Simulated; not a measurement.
# La4Se8Cu4, a composed functional: a self-consistent calculation at fixed positions

Program: an electronic-structure code (development build), plane waves with its own PAW datasets. The cell is a known structure type with other elements put in, then strained and with its atoms displaced. It was generated, and needn't be a real material.

## Input

Lengths are in Å, energies in eV and positions fractional. Keys for the starting density, mixing and convergence are left out.

```yaml
crystal:
  lattice:
    - [6.580205, 0.005443, -0.06663]
    - [0.006005, 7.30785, -0.04411]
    - [-1.111288, -0.042239, 6.931177]
  atoms:
    - { symbol: La, position: [0.870533, 0.056306, 0.148957] }
    - { symbol: La, position: [0.136187, 0.55547, 0.29137] }
    - { symbol: La, position: [0.21297, 0.97091, 0.811131] }
    - { symbol: La, position: [0.831644, 0.467741, 0.685607] }
    - { symbol: Se, position: [0.417909, 0.661712, 0.712062] }
    - { symbol: Se, position: [0.607617, 0.116676, 0.787712] }
    - { symbol: Se, position: [0.59613, 0.398478, 0.278953] }
    - { symbol: Se, position: [0.378758, 0.901544, 0.185566] }
    - { symbol: Cu, position: [0.413739, 0.143754, 0.452523] }
    - { symbol: Cu, position: [0.625141, 0.686975, 0.051143] }
    - { symbol: Cu, position: [0.550389, 0.847059, 0.543422] }
    - { symbol: Cu, position: [0.401873, 0.390115, 0.933109] }
    - { symbol: Se, position: [0.02235, 0.208703, 0.480458] }
    - { symbol: Se, position: [0.952648, 0.71335, 0.989091] }
    - { symbol: Se, position: [0.87208, 0.776731, 0.48983] }
    - { symbol: Se, position: [0.109475, 0.245938, 0.001549] }
kpoints:
  mp_grid: { grid: [3, 3, 3], shift: [0.5, 0.5, 0.0] }
magnetization:
  spin_polarized: false
scf:
  occupations: { method: fermi_dirac }
  lower_state_search: "off"
hamiltonian:
  pseudopotentials: { kind: paw }
  xc: { exchange: r2scan, correlation: pbe }
basis:
  ecutwfc: 500
```

## Result

- Free energy: -95418.3939 eV per cell, -5963.6496 eV per atom (its zero depends on the PAW datasets)
- Energy extrapolated to zero smearing: -95418.3937 eV per cell
- Valence electrons: 248
- k-points at the start of the run: 14
- Spin: not polarised

Electrons near each atom are the smooth valence density's integral over a sphere (radii in Å: La 1.40, Se 1.40, Cu 1.40). The spheres may overlap, only waves up to 11 Å⁻¹ are summed, and the values aren't ionic charges.

| Atom | Electrons |
|---|---|
| La 1 | 8.45 |
| La 2 | 8.28 |
| La 3 | 8.44 |
| La 4 | 8.31 |
| Se 5 | 15.53 |
| Se 6 | 15.28 |
| Se 7 | 15.16 |
| Se 8 | 15.29 |
| Cu 9 | 18.45 |
| Cu 10 | 18.61 |
| Cu 11 | 19.07 |
| Cu 12 | 18.53 |
| Se 13 | 15.38 |
| Se 14 | 15.58 |
| Se 15 | 15.38 |
| Se 16 | 15.64 |

Long-wave Fourier components of the smooth valence density, as the integral over the cell of the density times exp(-iG·r), in electrons:

| h k l | d, Å | Re | Im |
|---|---|---|---|
| 0 1 0 | 7.307 | 7.40 | 7.92 |
| 0 0 1 | 6.919 | 4.94 | 0.59 |
| 1 0 0 | 6.487 | -38.5 | 1.24 |
| 1 0 -1 | 5.188 | 4.79 | -0.12 |
| 0 1 -1 | 5.055 | -21.7 | 2.11 |
| 0 1 1 | 4.995 | -27.3 | 2.41 |
| 1 -1 0 | 4.852 | 22.2 | 1.61 |
| 1 1 0 | 4.850 | -27.9 | -14.6 |
| 1 0 1 | 4.379 | 6.12 | -17.1 |
| 1 1 -1 | 4.248 | 23.7 | 5.75 |
| 1 -1 -1 | 4.213 | 37.7 | 2.70 |
| 1 -1 1 | 3.769 | 10.7 | -6.58 |
| 1 1 1 | 3.743 | 6.34 | 8.27 |
| 0 2 0 | 3.654 | -41.4 | -7.24 |

This state isn't known to be the ground state.
